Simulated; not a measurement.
# Er3InN, revPBE0: a self-consistent calculation at fixed positions

Program: an electronic-structure code (development build), plane waves with its own PAW datasets. The cell is a known structure type with other elements put in, at an estimated volume. It was generated, and needn't be a real material.

## Input

Lengths are in Å, energies in eV and positions fractional. Keys for the starting density, mixing and convergence are left out.

```yaml
crystal:
  lattice:
    - [4.839219, 0.0, 0.0]
    - [0.0, 4.839219, 0.0]
    - [0.0, 0.0, 4.839219]
  atoms:
    - { symbol: Er, position: [0.5, 0.5, 0.0], spin: 3.0 }
    - { symbol: Er, position: [0.0, 0.5, 0.5], spin: 3.0 }
    - { symbol: Er, position: [0.5, 0.0, 0.5], spin: 3.0 }
    - { symbol: In, position: [0.0, 0.0, 0.0] }
    - { symbol: "N", position: [0.5, 0.5, 0.5] }
kpoints:
  mp_grid: { grid: [4, 4, 4], shift: [0, 0, 0] }
magnetization:
  spin_polarized: true
scf:
  occupations: { method: gaussian, width: 0.2704 }
hamiltonian:
  pseudopotentials: { kind: paw }
  xc: revpbe0
basis:
  ecutwfc: 420
```

## Result

- Free energy: -42270.0298 eV per cell, -8454.0060 eV per atom (its zero depends on the PAW datasets)
- Energy extrapolated to zero smearing: -42270.0193 eV per cell
- Valence electrons: 84
- k-points at the start of the run: 10
- Spin: collinear
- Total spin moment of the cell: about 9.2 μB

Electrons near each atom are the smooth valence density's integral over a sphere (radii in Å: Er 1.40, In 1.40, N 1.02). The spheres may overlap, only waves up to 11 Å⁻¹ are summed, and the values aren't ionic charges. The spin moments are the program's own, from other spheres that don't overlap.

| Atom | Electrons | Spin moment, μB |
|---|---|---|
| Er 1 | 19.81 | 3.02 |
| Er 2 | 19.81 | 3.02 |
| Er 3 | 19.81 | 3.02 |
| In 4 | 11.51 | -0.04 |
| N 5 | 4.87 | -0.05 |

Long-wave Fourier components of the smooth valence density, as its integral over the cell times exp(-iG·r), in electrons:

| h k l | d, Å | Re | Im |
|---|---|---|---|
| 0 0 1 | 4.839 | -12.1 | 0.00 |
| 0 1 0 | 4.839 | -12.1 | 0.00 |
| 1 0 0 | 4.839 | -12.1 | 0.00 |
| 0 1 1 | 3.422 | -3.22 | 0.00 |
| 0 1 -1 | 3.422 | -3.22 | 0.00 |
| 1 0 1 | 3.422 | -3.22 | 0.00 |
| 1 0 -1 | 3.422 | -3.22 | 0.00 |
| 1 1 0 | 3.422 | -3.22 | 0.00 |
| 1 -1 0 | 3.422 | -3.22 | 0.00 |
| 1 1 1 | 2.794 | 44.6 | 0.00 |
| 1 1 -1 | 2.794 | 44.6 | 0.00 |
| 1 -1 1 | 2.794 | 44.6 | 0.00 |
| 1 -1 -1 | 2.794 | 44.6 | 0.00 |
| 0 0 2 | 2.420 | 45.5 | 0.00 |

This state isn't known to be the ground state. A hybrid can settle in a wrong state on a partly filled d or f shell, so these values are doubtful.
